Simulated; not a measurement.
# Zn4P4Yb2, PBE: a self-consistent calculation at fixed positions

Program: an electronic-structure code (development build), plane waves with its own PAW datasets. The cell is strained, with displaced atoms. It was generated, and needn't be a real material.

## Input

Lengths are in Å, energies in eV and positions fractional. Keys for the starting density, mixing and convergence are left out.

```yaml
crystal:
  lattice:
    - [6.363393, 3.757833, -0.213767]
    - [-1.929588, 3.42607, -0.094794]
    - [-0.099424, -0.240349, 6.721329]
  atoms:
    - { symbol: Zn, position: [0.162795, 0.498663, 0.663275] }
    - { symbol: Zn, position: [0.682017, 0.995013, 0.607367] }
    - { symbol: Zn, position: [0.330228, 0.053655, 0.3736] }
    - { symbol: Zn, position: [0.819269, 0.500959, 0.352044] }
    - { symbol: P, position: [0.165219, 0.542989, 0.245869] }
    - { symbol: P, position: [0.663284, 0.049823, 0.263445] }
    - { symbol: P, position: [0.336246, 0.980856, 0.707144] }
    - { symbol: P, position: [0.828118, 0.544589, 0.714557] }
    - { symbol: Yb, position: [0.023563, 0.031567, 0.02737] }
    - { symbol: Yb, position: [0.492737, 0.487999, 0.010379] }
kpoints:
  mp_grid: { grid: [3, 5, 3], shift: [0.5, 0.0, 0.0] }
magnetization:
  spin_polarized: false
scf:
  occupations: { method: fermi_dirac }
  lower_state_search: "off"
hamiltonian:
  pseudopotentials: { kind: paw }
  xc: pbe
basis:
  ecutwfc: 420
```

## Result

- Free energy: -43894.5257 eV per cell, -4389.4526 eV per atom (its zero depends on the PAW datasets)
- Energy extrapolated to zero smearing: -43894.4578 eV per cell
- Valence electrons: 116
- k-points at the start of the run: 23
- Spin: not polarised

Electrons near each atom are the smooth valence density's integral over a sphere (radii in Å: Zn 1.40, P 1.39, Yb 1.40). The spheres may overlap, only waves up to 11 Å⁻¹ are summed, and the values aren't ionic charges.

| Atom | Electrons |
|---|---|
| Zn 1 | 11.36 |
| Zn 2 | 11.54 |
| Zn 3 | 11.45 |
| Zn 4 | 11.52 |
| P 5 | 4.68 |
| P 6 | 4.83 |
| P 7 | 4.70 |
| P 8 | 4.71 |
| Yb 9 | 22.11 |
| Yb 10 | 22.03 |

Long-wave Fourier components of the smooth valence density, as its integral over the cell times exp(-iG·r), in electrons:

| h k l | d, Å | Re | Im |
|---|---|---|---|
| 1 0 0 | 7.379 | 0.07 | -3.24 |
| 0 0 1 | 6.707 | 12.5 | -5.78 |
| 1 0 -1 | 5.115 | -0.65 | -5.98 |
| 1 0 1 | 4.824 | 3.25 | -6.34 |
| 0 1 0 | 3.928 | -0.81 | -7.00 |
| 2 0 0 | 3.689 | 9.20 | -4.15 |
| 1 1 0 | 3.494 | 11.1 | -1.51 |
| 0 1 -1 | 3.461 | 0.06 | -0.39 |
| 1 -1 0 | 3.441 | 16.6 | -1.69 |
| 0 0 2 | 3.353 | 20.4 | -9.32 |
| 0 1 1 | 3.322 | -7.62 | -5.60 |
| 2 0 -1 | 3.316 | 34.5 | -1.04 |
| 1 1 -1 | 3.191 | 60.4 | -0.20 |
| 2 0 1 | 3.155 | 59.8 | -7.30 |

This state isn't known to be the ground state.
